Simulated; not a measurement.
# ErC4Bi2Cl, r2SCAN: a self-consistent calculation at fixed positions

Program: an electronic-structure code (development build), plane waves with its own PAW datasets. The cell is a known structure type with other elements put in, then strained and with its atoms displaced. It was generated, and needn't be a real material.

## Input

Lengths are in Å, energies in eV and positions fractional. Keys for the starting density, mixing and convergence are left out.

```yaml
crystal:
  lattice:
    - [3.685454, 0.109582, 0.003291]
    - [0.109582, 3.935094, -0.088278]
    - [0.007606, -0.204005, 8.470692]
  atoms:
    - { symbol: Er, position: [0.988881, 0.004678, 0.003691] }
    - { symbol: C, position: [0.489485, 0.019347, 0.856075] }
    - { symbol: C, position: [0.995897, 0.503051, 0.83675] }
    - { symbol: C, position: [0.510271, 0.013057, 0.151417] }
    - { symbol: C, position: [0.004995, 0.509478, 0.156413] }
    - { symbol: Bi, position: [0.504105, 0.495506, 0.727] }
    - { symbol: Bi, position: [0.510364, 0.497419, 0.274771] }
    - { symbol: Cl, position: [0.005016, 0.000652, 0.490627] }
kpoints:
  mp_grid: { grid: [5, 5, 2], shift: [0.5, 0.0, 0.0] }
magnetization:
  spin_polarized: false
scf:
  occupations: { method: fermi_dirac, width: 0.0261 }
  lower_state_search: standard
hamiltonian:
  pseudopotentials: { kind: paw }
  xc: r2scan
basis:
  ecutwfc: 500
```

## Result

- Free energy: -38995.4597 eV per cell, -4874.4325 eV per atom (its zero depends on the PAW datasets)
- Energy extrapolated to zero smearing: -38995.4497 eV per cell
- Valence electrons: 75
- k-points at the start of the run: 26
- Spin: not polarised

Electrons near each atom are the smooth valence density's integral over a sphere (radii in Å: Er 1.40, C 1.06, Bi 1.40, Cl 1.28). The spheres may overlap, only waves up to 11 Å⁻¹ are summed, and the values aren't ionic charges.

| Atom | Electrons |
|---|---|
| Er 1 | 20.67 |
| C 2 | 3.70 |
| C 3 | 3.81 |
| C 4 | 3.74 |
| C 5 | 3.80 |
| Bi 6 | 13.21 |
| Bi 7 | 13.19 |
| Cl 8 | 6.23 |

Long-wave Fourier components of the smooth valence density, as its integral over the cell times exp(-iG·r), in electrons:

| h k l | d, Å | Re | Im |
|---|---|---|---|
| 0 0 1 | 8.464 | 18.6 | -0.86 |
| 0 0 2 | 4.232 | -1.85 | -0.04 |
| 0 1 0 | 3.927 | 1.80 | -1.31 |
| 1 0 0 | 3.681 | 2.04 | 1.84 |
| 0 1 -1 | 3.627 | 14.7 | 0.18 |
| 0 1 1 | 3.500 | 15.0 | -1.39 |
| 1 0 1 | 3.380 | 14.4 | 0.60 |
| 1 0 -1 | 3.371 | 13.3 | 1.58 |
| 0 1 -2 | 2.948 | 33.1 | 0.24 |
| 0 0 3 | 2.821 | 8.70 | -1.64 |
| 0 1 2 | 2.814 | 31.9 | -0.35 |
| 1 0 2 | 2.783 | 30.1 | -0.32 |
| 1 0 -2 | 2.772 | 29.8 | 0.79 |
| 1 1 0 | 2.766 | 22.6 | 0.74 |

This state isn't known to be the ground state.
